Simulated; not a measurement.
# V2O6La2, r2SCAN +U: a self-consistent calculation at fixed positions

Program: an electronic-structure code (development build), plane waves with its own PAW datasets. The cell is a known structure type with other elements put in, at an estimated volume. It was generated, and needn't be a real material.

## Input

Lengths are in Å, energies in eV and positions fractional. Keys for the starting density, mixing and convergence are left out.

```yaml
crystal:
  lattice:
    - [0.0, 4.05598328, 4.05598328]
    - [4.05598328, 0.0, 4.05598328]
    - [4.05598328, 4.05598328, 0.0]
  atoms:
    - { symbol: V, position: [0.0, 0.0, 0.0], spin: 2.0 }
    - { symbol: V, position: [0.5, 0.5, 0.5], spin: -2.0 }
    - { symbol: O, position: [0.75, 0.25, 0.25] }
    - { symbol: O, position: [0.25, 0.75, 0.75] }
    - { symbol: O, position: [0.25, 0.75, 0.25] }
    - { symbol: O, position: [0.75, 0.25, 0.75] }
    - { symbol: O, position: [0.25, 0.25, 0.75] }
    - { symbol: O, position: [0.75, 0.75, 0.25] }
    - { symbol: La, position: [0.25, 0.25, 0.25] }
    - { symbol: La, position: [0.75, 0.75, 0.75] }
kpoints:
  mp_grid: { grid: [4, 4, 4], shift: [0.0, 0.0, 0.0] }
magnetization:
  spin_polarized: true
scf:
  occupations: { method: gaussian, width: 0.0604 }
hamiltonian:
  pseudopotentials: { kind: paw }
  xc: r2scan
  hubbard:
    projectors: all-electron-ortho-atomic
    sites: [{ species: V, l: d, u_eff: 1.9 }]
basis:
  ecutwfc: 500
```

## Result

- Free energy: -21788.5251 eV per cell, -2178.8525 eV per atom (its zero depends on the PAW datasets)
- Energy extrapolated to zero smearing: -21788.5251 eV per cell
- Valence electrons: 84
- k-points at the start of the run: 36 (the crystal's symmetry wasn't imposed)
- Spin: collinear
- Total spin moment of the cell: about 0.0 μB

Electrons near each atom are the smooth valence density's integral over a sphere (radii in Å: V 1.40, O 0.95, La 1.40). The spheres may overlap, only waves up to 11 Å⁻¹ are summed, and the values aren't ionic charges. The spin moments are the program's own, from other spheres that don't overlap.

| Atom | Electrons | Spin moment, μB |
|---|---|---|
| V 1 | 12.67 | 1.52 |
| V 2 | 12.67 | -1.52 |
| O 3 | 5.71 | 0.00 |
| O 4 | 5.71 | 0.00 |
| O 5 | 5.71 | 0.00 |
| O 6 | 5.71 | 0.00 |
| O 7 | 5.71 | 0.00 |
| O 8 | 5.71 | 0.00 |
| La 9 | 7.97 | 0.00 |
| La 10 | 7.97 | 0.00 |

Long-wave Fourier components of the smooth valence density, as the integral over the cell of the density times exp(-iG·r), in electrons:

| h k l | d, Å | Re | Im |
|---|---|---|---|
| 0 1 1 | 4.056 | 18.3 | 0.00 |
| 1 0 1 | 4.056 | 18.3 | 0.00 |
| 1 1 0 | 4.056 | 18.3 | 0.00 |
| 0 1 -1 | 2.868 | 14.5 | 0.00 |
| 1 0 -1 | 2.868 | 14.4 | 0.00 |
| 1 1 2 | 2.868 | 14.4 | 0.00 |
| 1 2 1 | 2.868 | 14.4 | 0.00 |
| 1 -1 0 | 2.868 | 14.4 | 0.00 |
| 2 1 1 | 2.868 | 14.3 | 0.00 |
| 0 1 2 | 2.446 | -0.11 | 0.00 |
| 0 2 1 | 2.446 | 0.11 | 0.00 |
| 1 0 2 | 2.446 | -0.06 | 0.00 |
| 1 1 -1 | 2.446 | -0.06 | 0.00 |
| 1 2 0 | 2.446 | 0.06 | 0.00 |

This state isn't known to be the ground state.
